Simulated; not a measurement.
# Sr4Cr2N6, r2SCAN: a self-consistent calculation at fixed positions

Program: an electronic-structure code (development build), plane waves with its own PAW datasets. The cell is strained, with displaced atoms. It was generated, and needn't be a real material.

## Input

Lengths are in Å, energies in eV and positions fractional. Keys for the starting density, mixing and convergence are left out.

```yaml
crystal:
  lattice:
    - [5.535853, -0.143625, -0.109386]
    - [2.352225, 5.267064, -0.023396]
    - [2.270918, 0.960108, 5.928837]
  atoms:
    - { symbol: Sr, position: [0.335267, 0.046146, 0.810956] }
    - { symbol: Sr, position: [0.648857, 0.94469, 0.202591] }
    - { symbol: Sr, position: [0.104244, 0.67589, 0.675988] }
    - { symbol: Sr, position: [0.90966, 0.320767, 0.321494] }
    - { symbol: Cr, position: [0.387707, 0.563223, 0.168888] }
    - { symbol: Cr, position: [0.63836, 0.435205, 0.822305] }
    - { symbol: "N", position: [0.126544, 0.853883, 0.240755] }
    - { symbol: "N", position: [0.865119, 0.13778, 0.770332] }
    - { symbol: "N", position: [0.331092, 0.396942, 0.997943] }
    - { symbol: "N", position: [0.685671, 0.567607, 0.008821] }
    - { symbol: "N", position: [0.390733, 0.33449, 0.416883] }
    - { symbol: "N", position: [0.585712, 0.640399, 0.591484] }
kpoints:
  mp_grid: { grid: [4, 4, 3], shift: [0.0, 0.5, 0.0] }
magnetization:
  spin_polarized: false
scf:
  occupations: { method: fermi_dirac, width: 0.0428 }
  lower_state_search: "off"
hamiltonian:
  pseudopotentials: { kind: paw }
  xc: r2scan
basis:
  ecutwfc: 500
```

## Result

- Free energy: -23305.9574 eV per cell, -1942.1631 eV per atom (its zero depends on the PAW datasets)
- Energy extrapolated to zero smearing: -23305.9573 eV per cell
- Valence electrons: 98
- k-points at the start of the run: 24
- Spin: not polarised

Electrons near each atom are the smooth valence density's integral over a sphere (radii in Å: Sr 1.40, Cr 1.40, N 1.02). The spheres may overlap, only waves up to 11 Å⁻¹ are summed, and the values aren't ionic charges.

| Atom | Electrons |
|---|---|
| Sr 1 | 8.15 |
| Sr 2 | 8.15 |
| Sr 3 | 8.18 |
| Sr 4 | 8.17 |
| Cr 5 | 15.93 |
| Cr 6 | 16.26 |
| N 7 | 4.86 |
| N 8 | 4.92 |
| N 9 | 5.11 |
| N 10 | 5.36 |
| N 11 | 4.89 |
| N 12 | 5.04 |

Long-wave Fourier components of the smooth valence density, as its integral over the cell times exp(-iG·r), in electrons:

| h k l | d, Å | Re | Im |
|---|---|---|---|
| 0 0 1 | 5.968 | 11.9 | 0.01 |
| 0 1 0 | 5.247 | -21.8 | -0.94 |
| 1 0 0 | 4.947 | -17.8 | 0.24 |
| 1 0 1 | 4.396 | -17.4 | 1.63 |
| 1 1 1 | 4.374 | 13.6 | 0.21 |
| 1 1 0 | 4.370 | 20.5 | -2.04 |
| 0 1 1 | 4.327 | -1.18 | -1.00 |
| 0 1 -1 | 3.642 | -9.73 | -0.05 |
| 1 0 -1 | 3.408 | -3.45 | 0.14 |
| 1 -1 0 | 3.131 | 7.81 | -1.26 |
| 1 1 2 | 3.038 | -2.53 | -0.61 |
| 1 1 -1 | 3.035 | -2.23 | -2.19 |
| 0 0 2 | 2.984 | -20.0 | -0.07 |
| 1 0 2 | 2.901 | -10.4 | 0.54 |

This state isn't known to be the ground state.
